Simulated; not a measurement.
# Si3Rh3Tm3, r2SCAN: a self-consistent calculation at fixed positions

Program: an electronic-structure code (development build), plane waves with its own PAW datasets. The cell is a known structure type with other elements put in, at an estimated volume. It was generated, and needn't be a real material.

## Input

Lengths are in Å, energies in eV and positions fractional. Keys for the starting density, mixing and convergence are left out.

```yaml
crystal:
  lattice:
    - [3.509236, 6.078172, 0.0]
    - [-3.509236, 6.078172, 0.0]
    - [0.0, 0.0, 3.436137]
  atoms:
    - { symbol: Si, position: [0.7349, 0.2651, 0.5] }
    - { symbol: Si, position: [0.2651, 0.0, 0.5] }
    - { symbol: Si, position: [0.0, 0.7349, 0.5] }
    - { symbol: Rh, position: [0.3333, 0.3334, 0.5] }
    - { symbol: Rh, position: [0.6667, 0.6666, 0.5] }
    - { symbol: Tm, position: [0.40225, 0.59775, 0.0] }
    - { symbol: Tm, position: [0.59775, 0.0, 0.0] }
    - { symbol: Tm, position: [0.0, 0.40225, 0.0] }
    - { symbol: Rh, position: [0.0, 0.0, 0.0] }
kpoints:
  mp_grid: { grid: [3, 3, 5], shift: [0.0, 0.0, 0.0] }
magnetization:
  spin_polarized: false
scf:
  occupations: { method: tetrahedron }
  lower_state_search: standard
hamiltonian:
  pseudopotentials: { kind: paw }
  xc: r2scan
basis:
  ecutwfc: 500
```

## Result

- Free energy: -59935.2063 eV per cell, -6659.4674 eV per atom (its zero depends on the PAW datasets)
- Valence electrons: 132
- k-points at the start of the run: 12
- Spin: not polarised

Electrons near each atom are the smooth valence density's integral over a sphere (radii in Å: Si 1.40, Rh 1.40, Tm 1.40). The spheres may overlap, only waves up to 11 Å⁻¹ are summed, and the values aren't ionic charges.

| Atom | Electrons |
|---|---|
| Si 1 | 3.49 |
| Si 2 | 3.49 |
| Si 3 | 3.49 |
| Rh 4 | 16.60 |
| Rh 5 | 16.60 |
| Tm 6 | 21.21 |
| Tm 7 | 21.21 |
| Tm 8 | 21.21 |
| Rh 9 | 16.64 |

Long-wave Fourier components of the smooth valence density, as its integral over the cell times exp(-iG·r), in electrons:

| h k l | d, Å | Re | Im |
|---|---|---|---|
| 0 1 0 | 6.078 | -10.7 | 0.00 |
| 1 0 0 | 6.078 | -10.7 | 0.00 |
| 1 1 0 | 6.078 | -10.7 | 0.00 |
| 1 -1 0 | 3.509 | 12.1 | 32.5 |
| 1 2 0 | 3.509 | 12.1 | 32.5 |
| 2 1 0 | 3.509 | 12.1 | -32.5 |
| 0 0 1 | 3.436 | 34.4 | 0.00 |
| 0 2 0 | 3.039 | 25.5 | 0.00 |
| 2 0 0 | 3.039 | 25.5 | 0.00 |
| 2 2 0 | 3.039 | 25.5 | 0.00 |
| 0 1 1 | 2.991 | 10.7 | 0.00 |
| 0 1 -1 | 2.991 | 10.7 | 0.00 |
| 1 0 1 | 2.991 | 10.7 | 0.00 |
| 1 0 -1 | 2.991 | 10.7 | 0.00 |

This state isn't known to be the ground state.
